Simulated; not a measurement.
# Np2Se2O2, LDA with spin-orbit coupling: a self-consistent calculation at fixed positions

Program: an electronic-structure code (development build), plane waves with its own PAW datasets. The cell matches entry 1563680 of the Crystallography Open Database, at 1.044 times its volume per atom.

## Input

Lengths are in Å, energies in eV and positions fractional. Keys for the starting density, mixing and convergence are left out.

```yaml
crystal:
  lattice:
    - [3.928689, 0.0, 0.0]
    - [0.0, 3.928689, 0.0]
    - [0.0, 0.0, 7.024365]
  atoms:
    - { symbol: Np, position: [0.25, 0.25, 0.18833] }
    - { symbol: Np, position: [0.75, 0.75, 0.81167] }
    - { symbol: Se, position: [0.25, 0.25, 0.63272] }
    - { symbol: Se, position: [0.75, 0.75, 0.36728] }
    - { symbol: O, position: [0.75, 0.25, 0.0] }
    - { symbol: O, position: [0.25, 0.75, 0.0] }
kpoints:
  mp_grid: { grid: [5, 5, 3], shift: [0.5, 0.5, 0.0] }
magnetization:
  noncollinear: true
  spin_orbit: true
scf:
  occupations: { method: fermi_dirac }
hamiltonian:
  pseudopotentials: { kind: paw_fr }
  xc: lda
basis:
  ecutwfc: 420
```

## Result

- Free energy: -40417.6897 eV per cell, -6736.2816 eV per atom (its zero depends on the PAW datasets)
- Energy extrapolated to zero smearing: -40417.4273 eV per cell
- Valence electrons: 74
- k-points at the start of the run: 12
- Spin: spinor wavefunctions, with every site's spin moment under 0.01 μB

Electrons near each atom are the smooth valence density's integral over a sphere (radii in Å: Np 1.40, Se 1.40, O 0.95). The spheres may overlap, only waves up to 11 Å⁻¹ are summed, and the values aren't ionic charges.

| Atom | Electrons |
|---|---|
| Np 1 | 11.97 |
| Np 2 | 11.97 |
| Se 3 | 15.04 |
| Se 4 | 15.04 |
| O 5 | 5.67 |
| O 6 | 5.67 |

Long-wave Fourier components of the smooth valence density, as the integral over the cell of the density times exp(-iG·r), in electrons:

| h k l | d, Å | Re | Im |
|---|---|---|---|
| 0 0 1 | 7.024 | 0.95 | 0.00 |
| 0 0 2 | 3.512 | -3.99 | 0.00 |
| 0 1 1 | 3.429 | 3.30 | 0.00 |
| 0 1 -1 | 3.429 | -3.30 | 0.00 |
| 1 0 1 | 3.429 | 3.30 | 0.00 |
| 1 0 -1 | 3.429 | -3.30 | 0.00 |
| 1 1 0 | 2.778 | -23.7 | 0.00 |
| 1 -1 0 | 2.778 | 23.7 | 0.00 |
| 0 1 2 | 2.618 | -27.0 | 0.00 |
| 0 1 -2 | 2.618 | 27.0 | 0.00 |
| 1 0 2 | 2.618 | -27.0 | 0.00 |
| 1 0 -2 | 2.618 | 27.0 | 0.00 |
| 1 1 1 | 2.583 | 17.3 | 0.00 |
| 1 1 -1 | 2.583 | 17.3 | 0.00 |

This state isn't known to be the ground state. An open f shell has many self-consistent states, and a run often ends in a higher one.
